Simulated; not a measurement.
# CeAs, a composed functional: a self-consistent calculation at fixed positions

Program: an electronic-structure code (development build), plane waves with its own PAW datasets. The cell matches entry 9008610 of the Crystallography Open Database, at 0.981 times its volume per atom.

## Input

Lengths are in Å, energies in eV and positions fractional. Keys for the starting density, mixing and convergence are left out.

```yaml
crystal:
  lattice:
    - [0.0, 3.01073784, 3.01073784]
    - [3.01073784, 0.0, 3.01073784]
    - [3.01073784, 3.01073784, 0.0]
  atoms:
    - { symbol: Ce, position: [0.0, 0.0, 0.0] }
    - { symbol: As, position: [0.5, 0.5, 0.5] }
kpoints:
  mp_grid: { grid: [5, 5, 5], shift: [0.0, 0.0, 0.0] }
magnetization:
  spin_polarized: false
scf:
  occupations: { method: fermi_dirac }
  lower_state_search: "off"
hamiltonian:
  pseudopotentials: { kind: paw }
  xc:
    exchange: { pbe: { weight: 1.0, kappa: 0.996, mu: 0.1597 } }
    correlation: pbe
basis:
  ecutwfc: 420
```

## Result

- Free energy: -11345.0617 eV per cell, -5672.5309 eV per atom (its zero depends on the PAW datasets)
- Energy extrapolated to zero smearing: -11344.9548 eV per cell
- Valence electrons: 27
- k-points at the start of the run: 10
- Spin: not polarised

Electrons near each atom are the smooth valence density's integral over a sphere (radii in Å: Ce 1.40, As 1.40). The spheres may overlap, only waves up to 11 Å⁻¹ are summed, and the values aren't ionic charges.

| Atom | Electrons |
|---|---|
| Ce 1 | 9.27 |
| As 2 | 14.18 |

Long-wave Fourier components of the smooth valence density, as its integral over the cell times exp(-iG·r), in electrons:

| h k l | d, Å | Re | Im |
|---|---|---|---|
| 0 0 1 | 3.477 | -5.39 | 0.00 |
| 0 1 0 | 3.477 | -5.39 | 0.00 |
| 1 0 0 | 3.477 | -5.39 | 0.00 |
| 1 1 1 | 3.477 | -5.39 | 0.00 |
| 0 1 1 | 3.011 | 14.7 | 0.00 |
| 1 0 1 | 3.011 | 14.7 | 0.00 |
| 1 1 0 | 3.011 | 14.7 | 0.00 |
| 0 1 -1 | 2.129 | 9.53 | 0.00 |
| 1 0 -1 | 2.129 | 9.53 | 0.00 |
| 1 1 2 | 2.129 | 9.53 | 0.00 |
| 1 2 1 | 2.129 | 9.53 | 0.00 |
| 1 -1 0 | 2.129 | 9.53 | 0.00 |
| 2 1 1 | 2.129 | 9.53 | 0.00 |
| 0 1 2 | 1.815 | -5.47 | 0.00 |

This state isn't known to be the ground state.
